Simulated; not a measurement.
# Pt4Na2, ωPBEh: a self-consistent calculation at fixed positions

Program: an electronic-structure code (development build), plane waves with its own PAW datasets. The cell is strained, with displaced atoms. It was generated, and needn't be a real material.

## Input

Lengths are in Å, energies in eV and positions fractional. Keys for the starting density, mixing and convergence are left out.

```yaml
crystal:
  lattice:
    - [0.116188, 3.684771, 3.67693]
    - [3.87549, -0.00129, 3.794408]
    - [3.761876, 3.688635, 0.112324]
  atoms:
    - { symbol: Pt, position: [0.524335, 0.533303, 0.497258] }
    - { symbol: Pt, position: [0.010315, 0.51532, 0.477807] }
    - { symbol: Pt, position: [0.482965, 0.542378, 0.00018] }
    - { symbol: Pt, position: [0.481395, 0.042189, 0.514729] }
    - { symbol: Na, position: [0.108106, 0.111114, 0.153569] }
    - { symbol: Na, position: [0.8847, 0.886426, 0.854735] }
kpoints:
  mp_grid: { grid: [3, 3, 3], shift: [0, 0, 0] }
magnetization:
  spin_polarized: false
scf:
  occupations: { method: fermi_dirac, width: 0.0654 }
hamiltonian:
  pseudopotentials: { kind: paw }
  xc: wpbeh
basis:
  ecutwfc: 420
```

## Result

The hybrid ran on the mesh above. Its free energy and density were then corrected to a 4×4×4 mesh, by adding the change that a PBE run showed between the two meshes.

- Free energy: -53031.2898 eV per cell, -8838.5483 eV per atom (its zero depends on the PAW datasets)
- Valence electrons: 90
- k-points at the start of the run: 14
- Spin: not polarised

Electrons near each atom are the smooth valence density's integral over a sphere (radii in Å: Pt 1.40, Na 1.40). The spheres may overlap, only waves up to 11 Å⁻¹ are summed, and the values aren't ionic charges.

| Atom | Electrons |
|---|---|
| Pt 1 | 17.19 |
| Pt 2 | 17.34 |
| Pt 3 | 17.27 |
| Pt 4 | 17.18 |
| Na 5 | 8.43 |
| Na 6 | 8.43 |

Long-wave Fourier components of the smooth valence density, as its integral over the cell times exp(-iG·r), in electrons:

| h k l | d, Å | Re | Im |
|---|---|---|---|
| 0 1 0 | 4.370 | -16.1 | 4.38 |
| 1 1 1 | 4.368 | 17.7 | -1.21 |
| 0 0 1 | 4.196 | -18.4 | -1.12 |
| 1 0 0 | 4.190 | -15.7 | -1.60 |
| 0 1 1 | 3.755 | -0.04 | 6.04 |
| 1 0 1 | 3.687 | -0.98 | -3.71 |
| 1 1 0 | 3.674 | 1.64 | -2.53 |
| 1 2 1 | 2.711 | -14.3 | -4.95 |
| 1 1 2 | 2.632 | -12.3 | -2.38 |
| 1 -1 0 | 2.630 | 12.4 | 0.31 |
| 0 1 -1 | 2.605 | 11.9 | 0.23 |
| 2 1 1 | 2.601 | -13.4 | -4.03 |
| 1 0 -1 | 2.549 | 11.8 | 1.81 |
| 1 2 2 | 2.296 | -20.4 | 12.2 |

This state isn't known to be the ground state.
